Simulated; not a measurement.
# LaIn, a composed functional: a self-consistent calculation at fixed positions

Program: an electronic-structure code (development build), plane waves with its own PAW datasets. The cell is a known structure type with other elements put in, at an estimated volume. It was generated, and needn't be a real material.

## Input

Lengths are in Å, energies in eV and positions fractional. Keys for the starting density, mixing and convergence are left out.

```yaml
crystal:
  lattice:
    - [3.964941, 0.0, 0.0]
    - [0.0, 3.964941, 0.0]
    - [0.0, 0.0, 3.964941]
  atoms:
    - { symbol: La, position: [0.0, 0.0, 0.0] }
    - { symbol: In, position: [0.5, 0.5, 0.5] }
kpoints:
  mp_grid: { grid: [5, 5, 5], shift: [0.5, 0.5, 0.5] }
magnetization:
  spin_polarized: false
scf:
  occupations: { method: fermi_dirac }
  lower_state_search: "off"
hamiltonian:
  pseudopotentials: { kind: paw }
  xc: { exchange: r2scan, correlation: pbe }
basis:
  ecutwfc: 500
```

## Result

- Free energy: -11876.6770 eV per cell, -5938.3385 eV per atom (its zero depends on the PAW datasets)
- Energy extrapolated to zero smearing: -11876.6601 eV per cell
- Valence electrons: 24
- k-points at the start of the run: 10
- Spin: not polarised

Electrons near each atom are the smooth valence density's integral over a sphere (radii in Å: La 1.40, In 1.40). The spheres may overlap, only waves up to 11 Å⁻¹ are summed, and the values aren't ionic charges.

| Atom | Electrons |
|---|---|
| La 1 | 8.17 |
| In 2 | 11.46 |

Long-wave Fourier components of the smooth valence density, as its integral over the cell times exp(-iG·r), in electrons:

| h k l | d, Å | Re | Im |
|---|---|---|---|
| 0 0 1 | 3.965 | -3.52 | 0.00 |
| 0 1 0 | 3.965 | -3.52 | 0.00 |
| 1 0 0 | 3.965 | -3.52 | 0.00 |
| 0 1 1 | 2.804 | 10.5 | 0.00 |
| 0 1 -1 | 2.804 | 10.5 | 0.00 |
| 1 0 1 | 2.804 | 10.5 | 0.00 |
| 1 0 -1 | 2.804 | 10.5 | 0.00 |
| 1 1 0 | 2.804 | 10.5 | 0.00 |
| 1 -1 0 | 2.804 | 10.5 | 0.00 |
| 1 1 1 | 2.289 | -3.32 | 0.00 |
| 1 1 -1 | 2.289 | -3.32 | 0.00 |
| 1 -1 1 | 2.289 | -3.32 | 0.00 |
| 1 -1 -1 | 2.289 | -3.32 | 0.00 |
| 0 0 2 | 1.982 | 6.11 | 0.00 |

This state isn't known to be the ground state.
